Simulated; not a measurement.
# Li2PbS4Si, a composed functional: a self-consistent calculation at fixed positions

Program: an electronic-structure code (development build), plane waves with its own PAW datasets. The cell is a crystal's, with a point defect. It was generated, and needn't be a real material.

## Input

Lengths are in Å, energies in eV and positions fractional. Keys for the starting density, mixing and convergence are left out.

```yaml
crystal:
  lattice:
    - [-3.329465, 3.330041, 3.988579]
    - [3.329962, -3.332199, 3.990798]
    - [3.332192, 3.334927, -3.990382]
  atoms:
    - { symbol: Li, position: [0.763777, 0.269935, 0.484036] }
    - { symbol: Li, position: [0.223065, 0.747631, 0.451017] }
    - { symbol: Pb, position: [0.498949, 0.435435, 0.943365] }
    - { symbol: S, position: [0.047887, 0.064408, 0.03837] }
    - { symbol: S, position: [0.353944, 0.353071, 0.437301] }
    - { symbol: Si, position: [0.667061, 0.012255, 0.989008] }
    - { symbol: S, position: [0.942521, 0.98217, 0.566686] }
    - { symbol: S, position: [0.01767, 0.693192, 0.009692] }
kpoints:
  mp_grid: { grid: [4, 4, 4], shift: [0.0, 0.0, 0.0] }
magnetization:
  spin_polarized: false
scf:
  occupations: { method: fermi_dirac, width: 0.0144 }
  lower_state_search: "off"
hamiltonian:
  pseudopotentials: { kind: paw }
  xc: { exchange: { slater: 0.85, b88: 0.15 }, correlation: lda }
basis:
  ecutwfc: 420
```

## Result

- Free energy: -16199.8982 eV per cell, -2024.9873 eV per atom (its zero depends on the PAW datasets)
- Energy extrapolated to zero smearing: -16199.8977 eV per cell
- Valence electrons: 48
- k-points at the start of the run: 36
- Spin: not polarised

Electrons near each atom are the smooth valence density's integral over a sphere (radii in Å: Li 1.40, Pb 1.40, S 1.32, Si 1.40). The spheres may overlap, only waves up to 11 Å⁻¹ are summed, and the values aren't ionic charges.

| Atom | Electrons |
|---|---|
| Li 1 | 2.76 |
| Li 2 | 2.71 |
| Pb 3 | 11.91 |
| S 4 | 5.61 |
| S 5 | 5.44 |
| Si 6 | 3.14 |
| S 7 | 5.14 |
| S 8 | 5.27 |

Long-wave Fourier components of the smooth valence density, as its integral over the cell times exp(-iG·r), in electrons:

| h k l | d, Å | Re | Im |
|---|---|---|---|
| 0 1 -1 | 5.117 | -6.12 | 2.55 |
| 0 1 0 | 5.114 | -3.52 | -4.99 |
| 1 0 0 | 5.114 | -1.33 | -1.56 |
| 1 0 -1 | 5.114 | -1.95 | 4.54 |
| 0 0 1 | 4.714 | 8.03 | 1.73 |
| 1 -1 0 | 4.710 | 14.4 | -4.88 |
| 1 1 -1 | 3.990 | 3.79 | -1.41 |
| 1 -1 1 | 3.333 | 6.36 | -1.86 |
| 1 -1 -1 | 3.331 | 5.39 | -7.46 |
| 1 1 -2 | 3.046 | 13.9 | 4.16 |
| 0 2 -1 | 3.045 | 9.07 | -5.66 |
| 1 1 0 | 3.045 | 13.2 | 8.71 |
| 2 0 -1 | 3.044 | 13.7 | -10.3 |
| 0 1 -2 | 2.793 | -5.12 | 5.38 |

This state isn't known to be the ground state.
